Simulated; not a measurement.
# Bi2I6, revPBE: a self-consistent calculation at fixed positions

Program: an electronic-structure code (development build), plane waves with its own PAW datasets. The cell is a slab in vacuum. It was generated, and needn't be a real material.

## Input

Lengths are in Å, energies in eV and positions fractional. Keys for the starting density, mixing and convergence are left out.

```yaml
crystal:
  lattice:
    - [7.969581, 0.0, 0.0]
    - [-3.429073, 6.578257, 0.0]
    - [0.0, 0.0, 15.634815]
  atoms:
    - { symbol: Bi, position: [0.336369, 0.355005, 0.182004] }
    - { symbol: Bi, position: [0.453955, 0.885281, 0.065912] }
    - { symbol: I, position: [0.093226, 0.56168, 0.167105] }
    - { symbol: I, position: [0.997533, 0.953931, 0.28606] }
    - { symbol: I, position: [0.206389, 0.142198, 0.019762] }
    - { symbol: I, position: [0.725431, 0.69393, 0.108402] }
    - { symbol: I, position: [0.468214, 0.567446, 0.344041] }
    - { symbol: I, position: [0.588613, 0.073068, 0.211962] }
kpoints:
  mp_grid: { grid: [3, 3, 1], shift: [0.0, 0.0, 0.0] }
magnetization:
  spin_polarized: false
scf:
  occupations: { method: fermi_dirac }
  lower_state_search: "off"
hamiltonian:
  pseudopotentials: { kind: paw }
  xc: revpbe
basis:
  ecutwfc: 420
```

## Result

- Free energy: -69933.0931 eV per cell, -8741.6366 eV per atom (its zero depends on the PAW datasets)
- Energy extrapolated to zero smearing: -69933.0535 eV per cell
- Valence electrons: 132
- k-points at the start of the run: 5
- Spin: not polarised

Electrons near each atom are the smooth valence density's integral over a sphere (radii in Å: Bi 1.40, I 1.40). The spheres may overlap, only waves up to 11 Å⁻¹ are summed, and the values aren't ionic charges.

| Atom | Electrons |
|---|---|
| Bi 1 | 12.63 |
| Bi 2 | 12.67 |
| I 3 | 15.03 |
| I 4 | 15.03 |
| I 5 | 15.10 |
| I 6 | 15.05 |
| I 7 | 15.09 |
| I 8 | 15.10 |

Long-wave Fourier components of the smooth valence density, as its integral over the cell times exp(-iG·r), in electrons:

| h k l | d, Å | Re | Im |
|---|---|---|---|
| 0 0 1 | 15.635 | 47.7 | -92.1 |
| 0 0 2 | 7.817 | -23.0 | -38.0 |
| 1 0 0 | 7.067 | -17.1 | -17.7 |
| 0 1 0 | 6.578 | 6.21 | 10.2 |
| 1 -1 0 | 6.559 | 27.1 | 6.95 |
| 1 0 1 | 6.440 | -9.02 | -0.35 |
| 1 0 -1 | 6.440 | 2.10 | -21.9 |
| 0 1 1 | 6.063 | 20.6 | 1.13 |
| 0 1 -1 | 6.063 | 1.77 | -1.95 |
| 1 -1 1 | 6.048 | 7.18 | -19.5 |
| 1 -1 -1 | 6.048 | -8.93 | 9.73 |
| 1 0 2 | 5.242 | -3.50 | -4.92 |
| 1 0 -2 | 5.242 | -2.64 | -10.5 |
| 0 0 3 | 5.212 | -1.21 | -6.62 |

This state isn't known to be the ground state.
